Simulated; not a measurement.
# Y4F12, a composed functional: a self-consistent calculation at fixed positions

Program: an electronic-structure code (development build), plane waves with its own PAW datasets. The cell is strained, with displaced atoms. It was generated, and needn't be a real material.

## Input

Lengths are in Å, energies in eV and positions fractional. Keys for the starting density, mixing and convergence are left out.

```yaml
crystal:
  lattice:
    - [6.483698, 0.020738, 0.091806]
    - [0.022372, 6.935494, 0.032583]
    - [0.063509, 0.020893, 4.367351]
  atoms:
    - { symbol: "Y", position: [0.347439, 0.270688, 0.064266] }
    - { symbol: "Y", position: [0.124479, 0.724811, 0.589166] }
    - { symbol: "Y", position: [0.875764, 0.222354, 0.489929] }
    - { symbol: "Y", position: [0.629745, 0.727284, 0.960396] }
    - { symbol: F, position: [0.484338, 0.241569, 0.56249] }
    - { symbol: F, position: [0.020626, 0.759261, 0.044308] }
    - { symbol: F, position: [0.020955, 0.287587, 0.868532] }
    - { symbol: F, position: [0.453732, 0.77519, 0.357131] }
    - { symbol: F, position: [0.186804, 0.055888, 0.392183] }
    - { symbol: F, position: [0.322945, 0.947225, 0.902457] }
    - { symbol: F, position: [0.67925, 0.411746, 0.097874] }
    - { symbol: F, position: [0.838737, 0.560577, 0.589327] }
    - { symbol: F, position: [0.825249, 0.938514, 0.649725] }
    - { symbol: F, position: [0.670664, 0.053252, 0.148029] }
    - { symbol: F, position: [0.353968, 0.582326, 0.869862] }
    - { symbol: F, position: [0.172413, 0.43465, 0.376618] }
kpoints:
  mp_grid: { grid: [3, 3, 4], shift: [0.0, 0.0, 0.5] }
magnetization:
  spin_polarized: false
scf:
  occupations: { method: fermi_dirac }
  lower_state_search: "off"
hamiltonian:
  pseudopotentials: { kind: paw }
  xc: { exchange: { b88: 0.83, rpbe: 0.17 }, correlation: lda }
basis:
  ecutwfc: 420
```

## Result

- Free energy: -25481.4980 eV per cell, -1592.5936 eV per atom (its zero depends on the PAW datasets)
- Energy extrapolated to zero smearing: -25481.4980 eV per cell
- Valence electrons: 128
- k-points at the start of the run: 18
- Spin: not polarised

Electrons near each atom are the smooth valence density's integral over a sphere (radii in Å: Y 1.40, F 0.96). The spheres may overlap, only waves up to 11 Å⁻¹ are summed, and the values aren't ionic charges.

| Atom | Electrons |
|---|---|
| Y 1 | 8.85 |
| Y 2 | 8.93 |
| Y 3 | 8.96 |
| Y 4 | 8.89 |
| F 5 | 6.76 |
| F 6 | 6.78 |
| F 7 | 6.83 |
| F 8 | 6.79 |
| F 9 | 6.77 |
| F 10 | 6.76 |
| F 11 | 6.77 |
| F 12 | 6.80 |
| F 13 | 6.80 |
| F 14 | 6.76 |
| F 15 | 6.84 |
| F 16 | 6.83 |

Long-wave Fourier components of the smooth valence density, as its integral over the cell times exp(-iG·r), in electrons:

| h k l | d, Å | Re | Im |
|---|---|---|---|
| 0 1 0 | 6.935 | -0.59 | -0.11 |
| 1 0 0 | 6.482 | 0.69 | -5.04 |
| 1 1 0 | 4.750 | -0.84 | 0.45 |
| 1 -1 0 | 4.721 | -2.83 | 1.13 |
| 0 0 1 | 4.366 | 0.82 | 2.28 |
| 0 1 1 | 3.710 | -9.68 | 2.41 |
| 0 1 -1 | 3.679 | 5.50 | 7.50 |
| 1 0 1 | 3.670 | -15.1 | 7.53 |
| 1 0 -1 | 3.574 | -11.7 | -7.49 |
| 0 2 0 | 3.468 | -13.5 | 1.24 |
| 1 1 1 | 3.259 | -2.36 | -0.42 |
| 2 0 0 | 3.241 | -5.46 | 2.79 |
| 1 -1 1 | 3.229 | 6.50 | 0.86 |
| 1 -1 -1 | 3.182 | 6.05 | -2.21 |

This state isn't known to be the ground state.
